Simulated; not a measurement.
# KYbS2, PBE +U: a self-consistent calculation at fixed positions

Program: an electronic-structure code (development build), plane waves with its own PAW datasets. The cell is strained, with displaced atoms. It was generated, and needn't be a real material.

## Input

Lengths are in Å, energies in eV and positions fractional. Keys for the starting density, mixing and convergence are left out.

```yaml
crystal:
  lattice:
    - [3.936315, 0.000894, 0.001959]
    - [-1.967383, 3.413045, -0.001533]
    - [0.003079, -2.276832, 7.232755]
  atoms:
    - { symbol: K, position: [0.94175, 0.941061, 0.009934] }
    - { symbol: Yb, position: [0.469879, 0.012897, 0.512031] }
    - { symbol: S, position: [0.167431, 0.460263, 0.703511] }
    - { symbol: S, position: [0.768841, 0.604747, 0.293916] }
kpoints:
  mp_grid: { grid: [5, 6, 3], shift: [0.0, 0.5, 0.5] }
magnetization:
  spin_polarized: true
scf:
  occupations: { method: fermi_dirac, width: 0.0547 }
hamiltonian:
  pseudopotentials: { kind: paw }
  xc: pbe
  hubbard:
    projectors: all-electron-ortho-atomic
    sites: [{ species: Yb, l: f, u_eff: 2.51 }]
basis:
  ecutwfc: 420
```

## Result

- Free energy: -17142.5674 eV per cell, -4285.6419 eV per atom (its zero depends on the PAW datasets)
- Energy extrapolated to zero smearing: -17142.5540 eV per cell
- Valence electrons: 45
- k-points at the start of the run: 45
- Spin: collinear
- Total spin moment of the cell: about 0.9 μB

Electrons near each atom are the smooth valence density's integral over a sphere (radii in Å: K 1.40, Yb 1.40, S 1.32). The spheres may overlap, only waves up to 11 Å⁻¹ are summed, and the values aren't ionic charges. The spin moments are the program's own, from other spheres that don't overlap.

| Atom | Electrons | Spin moment, μB |
|---|---|---|
| K 1 | 7.91 | 0.00 |
| Yb 2 | 22.01 | 0.68 |
| S 3 | 5.43 | 0.07 |
| S 4 | 5.38 | 0.08 |

Eigenvalues of the Hubbard occupation matrices (spin up; spin down):

- Yb 2 4f: 1.00 1.00 1.00 1.00 1.00 1.00 1.00; 0.34 0.99 1.00 1.00 1.00 1.00 1.00

Long-wave Fourier components of the smooth valence density, as its integral over the cell times exp(-iG·r), in electrons:

| h k l | d, Å | Re | Im |
|---|---|---|---|
| 0 0 1 | 7.232 | -17.1 | 1.13 |
| 0 0 2 | 3.616 | 17.6 | -3.54 |
| 0 1 -1 | 3.372 | -13.4 | 2.67 |
| 1 0 0 | 3.370 | -9.83 | -0.87 |
| 1 -1 0 | 3.368 | -10.4 | -4.30 |
| 0 1 0 | 3.256 | 16.7 | 1.71 |
| 1 -1 1 | 3.253 | 16.6 | 0.49 |
| 1 0 -1 | 3.253 | 15.4 | 5.55 |
| 0 1 -2 | 2.889 | 25.1 | 2.32 |
| 1 0 1 | 2.888 | 24.6 | 4.14 |
| 1 -1 -1 | 2.885 | 24.1 | 7.47 |
| 0 1 1 | 2.683 | -7.88 | 3.17 |
| 1 -1 2 | 2.682 | -8.97 | -1.63 |
| 1 0 -2 | 2.681 | -9.30 | -2.76 |

This state isn't known to be the ground state.
